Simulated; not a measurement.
# Sr2GaTaO6, a composed functional: a self-consistent calculation at fixed positions

Program: an electronic-structure code (development build), plane waves with its own PAW datasets. The cell matches entry 2100516 of the Crystallography Open Database, at 1.028 times its volume per atom.

## Input

Lengths are in Å, energies in eV and positions fractional. Keys for the starting density, mixing and convergence are left out.

```yaml
crystal:
  lattice:
    - [0.0, 5.627029, 0.0]
    - [5.627029, 0.0, 0.0]
    - [2.813515, 2.813515, -3.984004]
  atoms:
    - { symbol: Sr, position: [0.75, 0.25, 0.5] }
    - { symbol: Sr, position: [0.25, 0.75, 0.5] }
    - { symbol: Ga, position: [0.0, 0.0, 0.0] }
    - { symbol: Ta, position: [0.5, 0.5, 0.0] }
    - { symbol: O, position: [0.2499, 0.2499, 0.5002] }
    - { symbol: O, position: [0.7501, 0.7501, 0.4998] }
    - { symbol: O, position: [0.2327, 0.2671, 0.0] }
    - { symbol: O, position: [0.2671, 0.7673, 0.0] }
    - { symbol: O, position: [0.7673, 0.7329, 0.0] }
    - { symbol: O, position: [0.7329, 0.2327, 0.0] }
kpoints:
  mp_grid: { grid: [4, 4, 5], shift: [0.5, 0.5, 0.0] }
magnetization:
  spin_polarized: false
scf:
  occupations: { method: fermi_dirac }
  lower_state_search: "off"
hamiltonian:
  pseudopotentials: { kind: paw }
  xc: { exchange: { b88: 0.36, rpw86: 0.64 }, correlation: pbe }
basis:
  ecutwfc: 420
```

## Result

- Free energy: -24385.6282 eV per cell, -2438.5628 eV per atom (its zero depends on the PAW datasets)
- Energy extrapolated to zero smearing: -24385.6282 eV per cell
- Valence electrons: 82
- k-points at the start of the run: 40
- Spin: not polarised

Electrons near each atom are the smooth valence density's integral over a sphere (radii in Å: Sr 1.40, Ga 1.40, Ta 1.40, O 0.95). The spheres may overlap, only waves up to 11 Å⁻¹ are summed, and the values aren't ionic charges.

| Atom | Electrons |
|---|---|
| Sr 1 | 8.03 |
| Sr 2 | 8.03 |
| Ga 3 | 12.77 |
| Ta 4 | 11.87 |
| O 5 | 5.76 |
| O 6 | 5.76 |
| O 7 | 5.76 |
| O 8 | 5.76 |
| O 9 | 5.76 |
| O 10 | 5.76 |

Long-wave Fourier components of the smooth valence density, as the integral over the cell of the density times exp(-iG·r), in electrons:

| h k l | d, Å | Re | Im |
|---|---|---|---|
| 0 1 0 | 4.596 | 1.54 | 0.00 |
| 0 1 1 | 4.596 | 1.54 | 0.00 |
| 1 0 0 | 4.596 | 1.54 | 0.00 |
| 1 0 1 | 4.596 | 1.54 | 0.00 |
| 0 0 1 | 3.984 | 16.7 | 0.00 |
| 1 1 1 | 3.979 | 16.4 | 0.00 |
| 1 -1 0 | 3.979 | 16.4 | 0.00 |
| 1 1 0 | 2.815 | 14.3 | 0.00 |
| 1 1 2 | 2.815 | 14.3 | 0.00 |
| 1 -1 1 | 2.815 | 14.3 | 0.00 |
| 1 -1 -1 | 2.815 | 14.3 | 0.00 |
| 0 2 1 | 2.813 | 14.9 | 0.00 |
| 2 0 1 | 2.813 | 14.9 | 0.00 |
| 0 1 2 | 2.402 | 3.14 | 0.00 |

This state isn't known to be the ground state.
